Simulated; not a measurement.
# Mo2Bi6, a composed functional: a self-consistent calculation at fixed positions

Program: an electronic-structure code (development build), plane waves with its own PAW datasets. The cell is a known structure type with other elements put in, at an estimated volume. It was generated, and needn't be a real material.

## Input

Lengths are in Å, energies in eV and positions fractional. Keys for the starting density, mixing and convergence are left out.

```yaml
crystal:
  lattice:
    - [3.21600224, 5.14444258, 0.0]
    - [3.21600224, -5.14444258, 0.0]
    - [4.36162167, 0.0, -6.32253845]
  atoms:
    - { symbol: Mo, position: [0.1417, 0.8583, 0.0] }
    - { symbol: Mo, position: [0.8583, 0.1417, 0.0] }
    - { symbol: Bi, position: [0.672, 0.332, 0.777] }
    - { symbol: Bi, position: [0.668, 0.328, 0.223] }
    - { symbol: Bi, position: [0.328, 0.668, 0.223] }
    - { symbol: Bi, position: [0.332, 0.672, 0.777] }
    - { symbol: Bi, position: [0.008, 0.008, 0.726] }
    - { symbol: Bi, position: [0.992, 0.992, 0.274] }
kpoints:
  mp_grid: { grid: [4, 4, 3], shift: [0.5, 0.5, 0.5] }
magnetization:
  spin_polarized: false
scf:
  occupations: { method: fermi_dirac }
  lower_state_search: "off"
hamiltonian:
  pseudopotentials: { kind: paw }
  xc: { exchange: { b88: 0.54, slater: 0.46 }, correlation: lyp }
basis:
  ecutwfc: 420
```

## Result

- Free energy: -83069.7585 eV per cell, -10383.7198 eV per atom (its zero depends on the PAW datasets)
- Energy extrapolated to zero smearing: -83069.6242 eV per cell
- Valence electrons: 118
- k-points at the start of the run: 16
- Spin: not polarised

Electrons near each atom are the smooth valence density's integral over a sphere (radii in Å: Mo 1.40, Bi 1.40). The spheres may overlap, only waves up to 11 Å⁻¹ are summed, and the values aren't ionic charges.

| Atom | Electrons |
|---|---|
| Mo 1 | 13.27 |
| Mo 2 | 13.27 |
| Bi 3 | 13.01 |
| Bi 4 | 13.01 |
| Bi 5 | 13.01 |
| Bi 6 | 13.01 |
| Bi 7 | 13.09 |
| Bi 8 | 13.09 |

Long-wave Fourier components of the smooth valence density, as its integral over the cell times exp(-iG·r), in electrons:

| h k l | d, Å | Re | Im |
|---|---|---|---|
| 0 0 1 | 6.322 | 29.0 | 0.00 |
| 0 1 1 | 5.255 | 7.85 | 0.00 |
| 1 0 1 | 5.255 | 7.85 | 0.00 |
| 1 -1 0 | 5.144 | -6.34 | 0.00 |
| 0 1 0 | 4.708 | 14.5 | 0.00 |
| 1 0 0 | 4.708 | 14.5 | 0.00 |
| 1 -1 1 | 3.990 | -10.9 | 0.00 |
| 1 -1 -1 | 3.990 | -10.9 | 0.00 |
| 0 1 2 | 3.596 | 10.5 | 0.00 |
| 1 0 2 | 3.596 | 10.5 | 0.00 |
| 1 1 1 | 3.164 | 22.1 | 0.00 |
| 0 0 2 | 3.161 | -30.9 | 0.00 |
| 0 1 -1 | 3.100 | 4.49 | 0.00 |
| 1 0 -1 | 3.100 | 4.49 | 0.00 |

This state isn't known to be the ground state.
